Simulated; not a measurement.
# CsHgF3, a composed functional: a self-consistent calculation at fixed positions

Program: an electronic-structure code (development build), plane waves with its own PAW datasets. The cell is a known structure type with other elements put in, then strained and with its atoms displaced. It was generated, and needn't be a real material.

## Input

Lengths are in Å, energies in eV and positions fractional. Keys for the starting density, mixing and convergence are left out.

```yaml
crystal:
  lattice:
    - [4.564907, 0.00978, -0.072796]
    - [0.00978, 4.399545, -0.025652]
    - [-0.072796, -0.025652, 4.678212]
  atoms:
    - { symbol: Cs, position: [0.008023, 0.988059, 0.008999] }
    - { symbol: Hg, position: [0.506402, 0.494552, 0.502773] }
    - { symbol: F, position: [0.99966, 0.494465, 0.498587] }
    - { symbol: F, position: [0.496652, 0.012873, 0.501042] }
    - { symbol: F, position: [0.502821, 0.496099, 0.003634] }
kpoints:
  mp_grid: { grid: [4, 4, 4], shift: [0.5, 0.0, 0.0] }
magnetization:
  spin_polarized: false
scf:
  occupations: { method: fermi_dirac, width: 0.0715 }
  lower_state_search: "off"
hamiltonian:
  pseudopotentials: { kind: paw }
  xc: { exchange: b88, correlation: lda }
basis:
  ecutwfc: 420
```

## Result

- Free energy: -22166.1453 eV per cell, -4433.2291 eV per atom (its zero depends on the PAW datasets)
- Energy extrapolated to zero smearing: -22166.1453 eV per cell
- Valence electrons: 50
- k-points at the start of the run: 32
- Spin: not polarised

Electrons near each atom are the smooth valence density's integral over a sphere (radii in Å: Cs 1.40, Hg 1.40, F 0.96). The spheres may overlap, only waves up to 11 Å⁻¹ are summed, and the values aren't ionic charges.

| Atom | Electrons |
|---|---|
| Cs 1 | 6.72 |
| Hg 2 | 18.46 |
| F 3 | 6.70 |
| F 4 | 6.72 |
| F 5 | 6.69 |

Long-wave Fourier components of the smooth valence density, as the integral over the cell of the density times exp(-iG·r), in electrons:

| h k l | d, Å | Re | Im |
|---|---|---|---|
| 0 0 1 | 4.676 | -17.0 | -0.19 |
| 1 0 0 | 4.563 | -16.9 | 0.36 |
| 0 1 0 | 4.399 | -16.9 | -1.03 |
| 1 0 -1 | 3.318 | 11.2 | -0.11 |
| 0 1 -1 | 3.222 | 10.9 | 1.43 |
| 1 0 1 | 3.216 | 10.8 | -0.87 |
| 0 1 1 | 3.186 | 10.8 | 1.01 |
| 1 1 0 | 3.174 | 10.7 | 0.17 |
| 1 -1 0 | 3.161 | 10.6 | -2.01 |
| 1 1 -1 | 2.663 | 6.45 | 0.09 |
| 1 -1 -1 | 2.635 | 6.38 | 0.71 |
| 1 -1 1 | 2.602 | 6.30 | 0.65 |
| 1 1 1 | 2.590 | 6.28 | 0.01 |
| 0 0 2 | 2.338 | 25.2 | -0.70 |

This state isn't known to be the ground state.
